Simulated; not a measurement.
# Pt4Li4, r2SCAN: a self-consistent calculation at fixed positions

Program: an electronic-structure code (development build), plane waves with its own PAW datasets. The cell is disordered. It was generated, and needn't be a real material.

## Input

Lengths are in Å, energies in eV and positions fractional. Keys for the starting density, mixing and convergence are left out.

```yaml
crystal:
  lattice:
    - [5.491018, 0.288761, 0.252874]
    - [-0.453842, 4.914719, -0.339662]
    - [-0.595229, 0.584743, 3.753395]
  atoms:
    - { symbol: Pt, position: [0.008667, 0.715308, 0.793592] }
    - { symbol: Pt, position: [0.258538, 0.843234, 0.312832] }
    - { symbol: Pt, position: [0.331657, 0.327996, 0.349027] }
    - { symbol: Pt, position: [0.008927, 0.222312, 0.887538] }
    - { symbol: Li, position: [0.800984, 0.40777, 0.347613] }
    - { symbol: Li, position: [0.435299, 0.593135, 0.831129] }
    - { symbol: Li, position: [0.804654, 0.88146, 0.243833] }
    - { symbol: Li, position: [0.605633, 0.026869, 0.697001] }
kpoints:
  mp_grid: { grid: [4, 4, 5], shift: [0.0, 0.0, 0.5] }
magnetization:
  spin_polarized: false
scf:
  occupations: { method: fermi_dirac }
  lower_state_search: "off"
hamiltonian:
  pseudopotentials: { kind: paw }
  xc: r2scan
basis:
  ecutwfc: 500
```

## Result

- Free energy: -50967.5025 eV per cell, -6370.9378 eV per atom (its zero depends on the PAW datasets)
- Energy extrapolated to zero smearing: -50967.4417 eV per cell
- Valence electrons: 84
- k-points at the start of the run: 42
- Spin: not polarised

Electrons near each atom are the smooth valence density's integral over a sphere (radii in Å: Pt 1.40, Li 1.40). The spheres may overlap, only waves up to 11 Å⁻¹ are summed, and the values aren't ionic charges.

| Atom | Electrons |
|---|---|
| Pt 1 | 17.51 |
| Pt 2 | 17.49 |
| Pt 3 | 17.33 |
| Pt 4 | 17.39 |
| Li 5 | 3.31 |
| Li 6 | 3.59 |
| Li 7 | 3.53 |
| Li 8 | 3.30 |

Long-wave Fourier components of the smooth valence density, as its integral over the cell times exp(-iG·r), in electrons:

| h k l | d, Å | Re | Im |
|---|---|---|---|
| 1 0 0 | 5.473 | 19.6 | -25.1 |
| 0 1 0 | 4.921 | 0.64 | 0.29 |
| 0 0 1 | 3.808 | -0.03 | -1.57 |
| 1 -1 0 | 3.720 | 0.80 | -4.27 |
| 1 1 0 | 3.601 | 3.24 | 4.15 |
| 1 0 -1 | 3.280 | 30.3 | -11.9 |
| 0 1 1 | 3.159 | -1.92 | -4.31 |
| 1 0 1 | 2.991 | -0.09 | 25.8 |
| 0 1 -1 | 2.883 | 3.80 | 0.15 |
| 1 -1 -1 | 2.866 | 4.54 | 10.8 |
| 2 0 0 | 2.736 | 3.63 | 9.49 |
| 1 1 1 | 2.623 | -0.84 | -9.53 |
| 1 1 -1 | 2.610 | 3.81 | -3.61 |
| 1 -1 1 | 2.495 | -3.38 | 5.08 |

This state isn't known to be the ground state.
